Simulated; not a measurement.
# Sn8Ru2Li2, r2SCAN: a self-consistent calculation at fixed positions

Program: an electronic-structure code (development build), plane waves with its own PAW datasets. The cell is strained, with displaced atoms. It was generated, and needn't be a real material.

## Input

Lengths are in Å, energies in eV and positions fractional. Keys for the starting density, mixing and convergence are left out.

```yaml
crystal:
  lattice:
    - [0.287608, 6.324265, 0.128389]
    - [6.331714, 0.287608, 0.046087]
    - [3.270816, 3.197723, -5.446414]
  atoms:
    - { symbol: Sn, position: [0.711066, 0.519135, 0.274389] }
    - { symbol: Sn, position: [0.505663, 0.033249, 0.276401] }
    - { symbol: Sn, position: [0.013051, 0.195335, 0.277967] }
    - { symbol: Sn, position: [0.159154, 0.667892, 0.287401] }
    - { symbol: Sn, position: [0.823544, 0.3608, 0.701447] }
    - { symbol: Sn, position: [0.976395, 0.833603, 0.716687] }
    - { symbol: Sn, position: [0.465278, 0.960266, 0.746508] }
    - { symbol: Sn, position: [0.272299, 0.484688, 0.742185] }
    - { symbol: Ru, position: [0.278622, 0.308001, 0.458924] }
    - { symbol: Ru, position: [0.761526, 0.79377, 0.509942] }
    - { symbol: Li, position: [0.015678, 0.985345, 0.999174] }
    - { symbol: Li, position: [0.490641, 0.489347, 0.009204] }
kpoints:
  mp_grid: { grid: [3, 3, 3], shift: [0.0, 0.0, 0.0] }
magnetization:
  spin_polarized: false
scf:
  occupations: { method: gaussian, width: 0.0352 }
  lower_state_search: "off"
hamiltonian:
  pseudopotentials: { kind: paw }
  xc: r2scan
basis:
  ecutwfc: 500
```

## Result

- Free energy: -60498.3645 eV per cell, -5041.5304 eV per atom (its zero depends on the PAW datasets)
- Energy extrapolated to zero smearing: -60498.3622 eV per cell
- Valence electrons: 150
- k-points at the start of the run: 14
- Spin: not polarised

Electrons near each atom are the smooth valence density's integral over a sphere (radii in Å: Sn 1.40, Ru 1.40, Li 1.40). The spheres may overlap, only waves up to 11 Å⁻¹ are summed, and the values aren't ionic charges.

| Atom | Electrons |
|---|---|
| Sn 1 | 12.43 |
| Sn 2 | 12.40 |
| Sn 3 | 12.57 |
| Sn 4 | 12.79 |
| Sn 5 | 12.56 |
| Sn 6 | 12.51 |
| Sn 7 | 12.46 |
| Sn 8 | 12.37 |
| Ru 9 | 15.71 |
| Ru 10 | 15.77 |
| Li 11 | 3.05 |
| Li 12 | 3.20 |

Long-wave Fourier components of the smooth valence density, as the integral over the cell of the density times exp(-iG·r), in electrons:

| h k l | d, Å | Re | Im |
|---|---|---|---|
| 1 0 0 | 5.569 | 5.64 | -1.15 |
| 0 0 1 | 5.530 | -37.1 | -2.82 |
| 0 1 0 | 5.510 | -5.08 | 1.49 |
| 0 1 1 | 5.455 | -6.23 | 1.44 |
| 1 0 1 | 5.386 | -4.17 | -2.36 |
| 1 1 1 | 4.676 | 11.5 | -7.16 |
| 1 -1 0 | 4.271 | 4.68 | 1.63 |
| 1 1 0 | 3.638 | -18.1 | 7.57 |
| 1 1 2 | 3.506 | -13.1 | 4.27 |
| 1 -1 -1 | 3.411 | -11.0 | -1.42 |
| 1 -1 1 | 3.350 | -14.7 | -3.91 |
| 1 0 -1 | 3.237 | -1.87 | -3.08 |
| 0 1 -1 | 3.200 | 9.05 | -1.72 |
| 0 1 2 | 3.167 | 6.54 | -0.33 |

This state isn't known to be the ground state.
